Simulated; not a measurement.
# STh, PBE: a self-consistent calculation at fixed positions

Program: an electronic-structure code (development build), plane waves with its own PAW datasets. The cell matches entry 1538652 of the Crystallography Open Database, at 1.025 times its volume per atom.

## Input

Lengths are in Å, energies in eV and positions fractional. Keys for the starting density, mixing and convergence are left out.

```yaml
crystal:
  lattice:
    - [0.0, 2.858884, 2.858884]
    - [2.858884, 0.0, 2.858884]
    - [2.858884, 2.858884, 0.0]
  atoms:
    - { symbol: S, position: [0.0, 0.0, 0.0] }
    - { symbol: Th, position: [0.5, 0.5, 0.5] }
kpoints:
  mp_grid: { grid: [5, 5, 5], shift: [0.0, 0.0, 0.0] }
magnetization:
  spin_polarized: false
scf:
  occupations: { method: fermi_dirac }
  lower_state_search: "off"
hamiltonian:
  pseudopotentials: { kind: paw }
  xc: pbe
basis:
  ecutwfc: 420
```

## Result

- Free energy: -14139.4228 eV per cell, -7069.7114 eV per atom (its zero depends on the PAW datasets)
- Energy extrapolated to zero smearing: -14139.3887 eV per cell
- Valence electrons: 18
- k-points at the start of the run: 10
- Spin: not polarised

Electrons near each atom are the smooth valence density's integral over a sphere (radii in Å: S 1.32, Th 1.40). The spheres may overlap, only waves up to 11 Å⁻¹ are summed, and the values aren't ionic charges.

| Atom | Electrons |
|---|---|
| S 1 | 5.58 |
| Th 2 | 8.63 |

Long-wave Fourier components of the smooth valence density, as its integral over the cell times exp(-iG·r), in electrons:

| h k l | d, Å | Re | Im |
|---|---|---|---|
| 0 0 1 | 3.301 | -1.53 | 0.00 |
| 0 1 0 | 3.301 | -1.53 | 0.00 |
| 1 0 0 | 3.301 | -1.53 | 0.00 |
| 1 1 1 | 3.301 | -1.53 | 0.00 |
| 0 1 1 | 2.859 | 5.83 | 0.00 |
| 1 0 1 | 2.859 | 5.83 | 0.00 |
| 1 1 0 | 2.859 | 5.83 | 0.00 |
| 0 1 -1 | 2.022 | 1.97 | 0.00 |
| 1 0 -1 | 2.022 | 1.97 | 0.00 |
| 1 1 2 | 2.022 | 1.97 | 0.00 |
| 1 2 1 | 2.022 | 1.97 | 0.00 |
| 1 -1 0 | 2.022 | 1.97 | 0.00 |
| 2 1 1 | 2.022 | 1.97 | 0.00 |
| 0 1 2 | 1.724 | -0.06 | 0.00 |

This state isn't known to be the ground state.
